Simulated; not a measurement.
# OH2, a composed functional: a self-consistent calculation at fixed positions

Program: an electronic-structure code (development build), plane waves with its own PAW datasets. The system is an isolated atom, molecule or cluster in a periodic box.

## Input

Lengths are in Å, energies in eV and positions fractional. Keys for the starting density, mixing and convergence are left out.

```yaml
crystal:
  lattice:
    - [7.562854, 0.0, 0.0]
    - [0.0, 8.098808, 0.0]
    - [0.0, 0.0, 8.081032]
  atoms:
    - { symbol: O, position: [0.503917994, 0.547106283, 0.560705952] }
    - { symbol: H, position: [0.533854804, 0.435297151, 0.563745335] }
    - { symbol: H, position: [0.466145196, 0.564702849, 0.436254665] }
kpoints:
  mp_grid: { grid: [1, 1, 1], shift: [0.0, 0.0, 0.0] }
magnetization:
  spin_polarized: false
scf:
  occupations: { method: fermi_dirac }
  lower_state_search: "off"
hamiltonian:
  pseudopotentials: { kind: paw }
  xc: { exchange: { b88: 0.2, rpbe: 0.8 }, correlation: lda }
basis:
  ecutwfc: 420
```

## Result

- Free energy: -610.2056 eV per cell, -203.4019 eV per atom (its zero depends on the PAW datasets)
- Energy extrapolated to zero smearing: -610.2056 eV per cell
- Valence electrons: 8
- k-points at the start of the run: 1
- Spin: not polarised

Electrons near each atom are the smooth valence density's integral over a sphere (radii in Å: O 0.95, H 0.66). The spheres may overlap, only waves up to 11 Å⁻¹ are summed, and the values aren't ionic charges.

| Atom | Electrons |
|---|---|
| O 1 | 5.91 |
| H 2 | 1.15 |
| H 3 | 0.86 |

Long-wave Fourier components of the smooth valence density, as its integral over the cell times exp(-iG·r), in electrons:

| h k l | d, Å | Re | Im |
|---|---|---|---|
| 0 1 0 | 8.099 | -7.21 | 1.83 |
| 0 0 1 | 8.081 | -7.03 | 2.32 |
| 1 0 0 | 7.563 | -7.45 | 0.15 |
| 0 1 1 | 5.720 | 5.87 | -3.71 |
| 0 1 -1 | 5.720 | 6.83 | 0.50 |
| 1 1 0 | 5.527 | 6.75 | -1.84 |
| 1 -1 0 | 5.527 | 6.70 | 1.58 |
| 1 0 1 | 5.522 | 6.44 | -2.32 |
| 1 0 -1 | 5.522 | 6.68 | 2.04 |
| 1 1 1 | 4.562 | -5.40 | 3.59 |
| 1 1 -1 | 4.562 | -6.52 | -0.33 |
| 1 -1 1 | 4.562 | -6.25 | 0.61 |
| 1 -1 -1 | 4.562 | -5.57 | -3.37 |
| 0 2 0 | 4.049 | 5.26 | -2.99 |

This state isn't known to be the ground state.
